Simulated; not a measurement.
# P2Ir2Ba, a composed functional: a self-consistent calculation at fixed positions

Program: an electronic-structure code (development build), plane waves with its own PAW datasets. The cell matches entry 1531850 of the Crystallography Open Database, at 1.004 times its volume per atom.

## Input

Lengths are in Å, energies in eV and positions fractional. Keys for the starting density, mixing and convergence are left out.

```yaml
crystal:
  lattice:
    - [0.0, 3.950545, 0.0]
    - [3.950545, 0.0, 0.0]
    - [1.975273, 1.975273, -6.293241]
  atoms:
    - { symbol: P, position: [0.3523, 0.3523, 0.2954] }
    - { symbol: P, position: [0.6477, 0.6477, 0.7046] }
    - { symbol: Ir, position: [0.75, 0.25, 0.5] }
    - { symbol: Ir, position: [0.25, 0.75, 0.5] }
    - { symbol: Ba, position: [0.0, 0.0, 0.0] }
kpoints:
  mp_grid: { grid: [5, 5, 3], shift: [0.0, 0.0, 0.5] }
magnetization:
  spin_polarized: false
scf:
  occupations: { method: gaussian, width: 0.0857 }
  lower_state_search: "off"
hamiltonian:
  pseudopotentials: { kind: paw }
  xc: { exchange: b88, correlation: pbe }
basis:
  ecutwfc: 420
```

## Result

- Free energy: -31444.8422 eV per cell, -6288.9684 eV per atom (its zero depends on the PAW datasets)
- Energy extrapolated to zero smearing: -31444.8384 eV per cell
- Valence electrons: 54
- k-points at the start of the run: 24
- Spin: not polarised

Electrons near each atom are the smooth valence density's integral over a sphere (radii in Å: P 1.39, Ir 1.40, Ba 1.40). The spheres may overlap, only waves up to 11 Å⁻¹ are summed, and the values aren't ionic charges.

| Atom | Electrons |
|---|---|
| P 1 | 5.15 |
| P 2 | 5.15 |
| Ir 3 | 16.34 |
| Ir 4 | 16.34 |
| Ba 5 | 7.40 |

Long-wave Fourier components of the smooth valence density, as its integral over the cell times exp(-iG·r), in electrons:

| h k l | d, Å | Re | Im |
|---|---|---|---|
| 0 0 1 | 6.293 | -24.5 | 0.00 |
| 0 1 1 | 3.769 | 1.67 | 0.00 |
| 1 0 1 | 3.769 | 1.67 | 0.00 |
| 0 1 0 | 3.769 | 1.67 | 0.00 |
| 1 0 0 | 3.769 | 1.67 | 0.00 |
| 0 0 2 | 3.147 | 21.0 | 0.00 |
| 0 1 2 | 2.876 | 6.05 | 0.00 |
| 1 0 2 | 2.876 | 6.05 | 0.00 |
| 0 1 -1 | 2.876 | 6.05 | 0.00 |
| 1 0 -1 | 2.876 | 6.05 | 0.00 |
| 1 1 1 | 2.793 | -12.5 | 0.00 |
| 1 -1 0 | 2.793 | -12.5 | 0.00 |
| 1 1 0 | 2.553 | 18.4 | 0.00 |
| 1 1 2 | 2.553 | 18.4 | 0.00 |

This state isn't known to be the ground state.
